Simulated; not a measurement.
# Ir4Au4S4, BLYP: a self-consistent calculation at fixed positions

Program: an electronic-structure code (development build), plane waves with its own PAW datasets. The cell is a known structure type with other elements put in, at an estimated volume. It was generated, and needn't be a real material.

## Input

Lengths are in Å, energies in eV and positions fractional. Keys for the starting density, mixing and convergence are left out.

```yaml
crystal:
  lattice:
    - [5.685108, 0.0, 0.0]
    - [0.0, 5.685108, 0.0]
    - [0.0, 0.0, 5.685108]
  atoms:
    - { symbol: Ir, position: [0.9933, 0.2612, 0.0022] }
    - { symbol: Ir, position: [0.0067, 0.7388, 0.5022] }
    - { symbol: Ir, position: [0.5067, 0.2612, 0.5022] }
    - { symbol: Ir, position: [0.4933, 0.7388, 0.0022] }
    - { symbol: Au, position: [0.3776, 0.6276, 0.3776] }
    - { symbol: Au, position: [0.6224, 0.3724, 0.8776] }
    - { symbol: Au, position: [0.1224, 0.6276, 0.8776] }
    - { symbol: Au, position: [0.8776, 0.3724, 0.3776] }
    - { symbol: S, position: [0.6224, 0.8724, 0.6224] }
    - { symbol: S, position: [0.3776, 0.1276, 0.1224] }
    - { symbol: S, position: [0.8776, 0.8724, 0.1224] }
    - { symbol: S, position: [0.1224, 0.1276, 0.6224] }
kpoints:
  mp_grid: { grid: [3, 3, 3], shift: [0.5, 0.5, 0.5] }
magnetization:
  spin_polarized: false
scf:
  occupations: { method: cold, width: 0.077 }
  lower_state_search: "off"
hamiltonian:
  pseudopotentials: { kind: paw }
  xc: blyp
basis:
  ecutwfc: 420
```

## Result

- Free energy: -104158.2024 eV per cell, -8679.8502 eV per atom (its zero depends on the PAW datasets)
- Energy extrapolated to zero smearing: -104158.2034 eV per cell
- Valence electrons: 168
- k-points at the start of the run: 8
- Spin: not polarised

Electrons near each atom are the smooth valence density's integral over a sphere (radii in Å: Ir 1.40, Au 1.40, S 1.32). The spheres may overlap, only waves up to 11 Å⁻¹ are summed, and the values aren't ionic charges.

| Atom | Electrons |
|---|---|
| Ir 1 | 16.71 |
| Ir 2 | 16.71 |
| Ir 3 | 16.71 |
| Ir 4 | 16.71 |
| Au 5 | 18.60 |
| Au 6 | 18.60 |
| Au 7 | 18.60 |
| Au 8 | 18.60 |
| S 9 | 5.60 |
| S 10 | 5.60 |
| S 11 | 5.60 |
| S 12 | 5.60 |

Long-wave Fourier components of the smooth valence density, as its integral over the cell times exp(-iG·r), in electrons:

| h k l | d, Å | Re | Im |
|---|---|---|---|
| 0 1 0 | 5.685 | -36.5 | 0.00 |
| 1 1 0 | 4.020 | 23.1 | 0.00 |
| 1 -1 0 | 4.020 | -23.1 | 0.00 |
| 1 1 1 | 3.282 | -14.3 | -20.0 |
| 1 1 -1 | 3.282 | 14.3 | -20.0 |
| 1 -1 1 | 3.282 | 14.3 | 20.0 |
| 1 -1 -1 | 3.282 | -14.3 | 20.0 |
| 0 0 2 | 2.843 | 39.4 | 34.0 |
| 0 2 0 | 2.843 | -39.1 | 0.00 |
| 2 0 0 | 2.843 | 39.4 | 0.00 |
| 0 1 2 | 2.542 | -2.92 | -32.6 |
| 0 1 -2 | 2.542 | -2.92 | 32.6 |
| 1 2 0 | 2.542 | -32.8 | 0.00 |
| 1 -2 0 | 2.542 | 32.8 | 0.00 |

This state isn't known to be the ground state.
